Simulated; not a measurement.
# Ca2Ir2Ga4, r2SCAN: a self-consistent calculation at fixed positions

Program: an electronic-structure code (development build), plane waves with its own PAW datasets. The cell is a known structure type with other elements put in, then strained and with its atoms displaced. It was generated, and needn't be a real material.

## Input

Lengths are in Å, energies in eV and positions fractional. Keys for the starting density, mixing and convergence are left out.

```yaml
crystal:
  lattice:
    - [4.044231, 0.083678, -0.065767]
    - [1.915257, -5.3217, 0.070485]
    - [0.112792, 0.138821, -7.368373]
  atoms:
    - { symbol: Ca, position: [0.442501, 0.117326, 0.244264] }
    - { symbol: Ca, position: [0.549744, 0.890306, 0.752533] }
    - { symbol: Ir, position: [0.284192, 0.426834, 0.74866] }
    - { symbol: Ir, position: [0.721619, 0.551919, 0.25136] }
    - { symbol: Ga, position: [0.157913, 0.685546, 0.436738] }
    - { symbol: Ga, position: [0.841984, 0.316327, 0.94561] }
    - { symbol: Ga, position: [0.836597, 0.31934, 0.549605] }
    - { symbol: Ga, position: [0.169199, 0.687385, 0.055445] }
kpoints:
  mp_grid: { grid: [5, 4, 3], shift: [0.5, 0.0, 0.5] }
magnetization:
  spin_polarized: false
scf:
  occupations: { method: methfessel_paxton, width: 0.0815 }
  lower_state_search: "off"
hamiltonian:
  pseudopotentials: { kind: paw }
  xc: r2scan
basis:
  ecutwfc: 500
```

## Result

- Free energy: -42706.9238 eV per cell, -5338.3655 eV per atom (its zero depends on the PAW datasets)
- Energy extrapolated to zero smearing: -42706.9238 eV per cell
- Valence electrons: 106
- k-points at the start of the run: 31
- Spin: not polarised

Electrons near each atom are the smooth valence density's integral over a sphere (radii in Å: Ca 1.40, Ir 1.40, Ga 1.40). The spheres may overlap, only waves up to 11 Å⁻¹ are summed, and the values aren't ionic charges.

| Atom | Electrons |
|---|---|
| Ca 1 | 8.46 |
| Ca 2 | 8.44 |
| Ir 3 | 16.13 |
| Ir 4 | 16.19 |
| Ga 5 | 12.12 |
| Ga 6 | 12.15 |
| Ga 7 | 12.14 |
| Ga 8 | 12.09 |

Long-wave Fourier components of the smooth valence density, as its integral over the cell times exp(-iG·r), in electrons:

| h k l | d, Å | Re | Im |
|---|---|---|---|
| 0 0 1 | 7.362 | 0.29 | -1.04 |
| 0 1 0 | 5.357 | -32.7 | -1.83 |
| 0 1 -1 | 4.410 | -13.4 | -0.96 |
| 0 1 1 | 4.257 | 14.7 | 1.24 |
| 1 0 0 | 3.831 | 4.05 | -0.41 |
| 1 1 0 | 3.732 | 6.13 | -0.76 |
| 0 0 2 | 3.681 | -6.13 | 0.95 |
| 1 0 1 | 3.459 | 6.34 | -1.65 |
| 1 1 1 | 3.349 | -6.15 | -2.02 |
| 1 0 -1 | 3.341 | -7.01 | 0.07 |
| 1 1 -1 | 3.308 | 6.64 | 1.51 |
| 0 1 -2 | 3.088 | -0.25 | 1.24 |
| 0 1 2 | 2.982 | -1.77 | 0.02 |
| 1 -1 0 | 2.730 | -29.2 | -1.27 |

This state isn't known to be the ground state.
